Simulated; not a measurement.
# Y2Br6, PBE: a self-consistent calculation at fixed positions

Program: an electronic-structure code (development build), plane waves with its own PAW datasets. The cell is a known structure type with other elements put in, then strained and with its atoms displaced. It was generated, and needn't be a real material.

## Input

Lengths are in Å, energies in eV and positions fractional. Keys for the starting density, mixing and convergence are left out.

```yaml
crystal:
  lattice:
    - [7.736008, 0.050309, 0.194108]
    - [-3.824435, 6.709372, -0.097304]
    - [0.108219, -0.000161, 4.337764]
  atoms:
    - { symbol: "Y", position: [0.34217, 0.644069, 0.284619] }
    - { symbol: "Y", position: [0.657391, 0.34467, 0.712397] }
    - { symbol: Br, position: [0.427511, 0.363551, 0.306374] }
    - { symbol: Br, position: [0.061299, 0.403567, 0.674206] }
    - { symbol: Br, position: [0.681189, 0.066165, 0.250751] }
    - { symbol: Br, position: [0.590037, 0.695581, 0.76934] }
    - { symbol: Br, position: [0.931298, 0.606751, 0.255232] }
    - { symbol: Br, position: [0.292743, 0.900215, 0.748652] }
kpoints:
  mp_grid: { grid: [3, 3, 4], shift: [0.5, 0.5, 0.5] }
magnetization:
  spin_polarized: false
scf:
  occupations: { method: fermi_dirac }
  lower_state_search: "off"
hamiltonian:
  pseudopotentials: { kind: paw }
  xc: pbe
basis:
  ecutwfc: 420
```

## Result

- Free energy: -24408.8552 eV per cell, -3051.1069 eV per atom (its zero depends on the PAW datasets)
- Energy extrapolated to zero smearing: -24408.8552 eV per cell
- Valence electrons: 64
- k-points at the start of the run: 18
- Spin: not polarised

Electrons near each atom are the smooth valence density's integral over a sphere (radii in Å: Y 1.40, Br 1.40). The spheres may overlap, only waves up to 11 Å⁻¹ are summed, and the values aren't ionic charges.

| Atom | Electrons |
|---|---|
| Y 1 | 8.91 |
| Y 2 | 8.74 |
| Br 3 | 6.30 |
| Br 4 | 6.22 |
| Br 5 | 6.11 |
| Br 6 | 6.21 |
| Br 7 | 6.15 |
| Br 8 | 6.11 |

Long-wave Fourier components of the smooth valence density, as the integral over the cell of the density times exp(-iG·r), in electrons:

| h k l | d, Å | Re | Im |
|---|---|---|---|
| 1 0 0 | 6.741 | -13.2 | 0.46 |
| 0 1 0 | 6.734 | -15.6 | 2.18 |
| 1 -1 0 | 6.666 | -11.2 | 1.45 |
| 0 0 1 | 4.334 | -6.70 | -0.32 |
| 1 1 0 | 3.904 | 6.78 | 0.69 |
| 2 -1 0 | 3.864 | 1.03 | -1.30 |
| 1 -2 0 | 3.860 | 3.67 | 0.06 |
| 1 0 1 | 3.719 | -3.02 | 1.76 |
| 1 -1 1 | 3.708 | 7.62 | -1.43 |
| 0 1 -1 | 3.645 | -0.04 | 1.28 |
| 0 1 1 | 3.643 | 7.97 | 3.81 |
| 1 0 -1 | 3.575 | 4.26 | 1.07 |
| 1 -1 -1 | 3.563 | -4.98 | 0.44 |
| 2 0 0 | 3.370 | -1.40 | -0.98 |

This state isn't known to be the ground state.
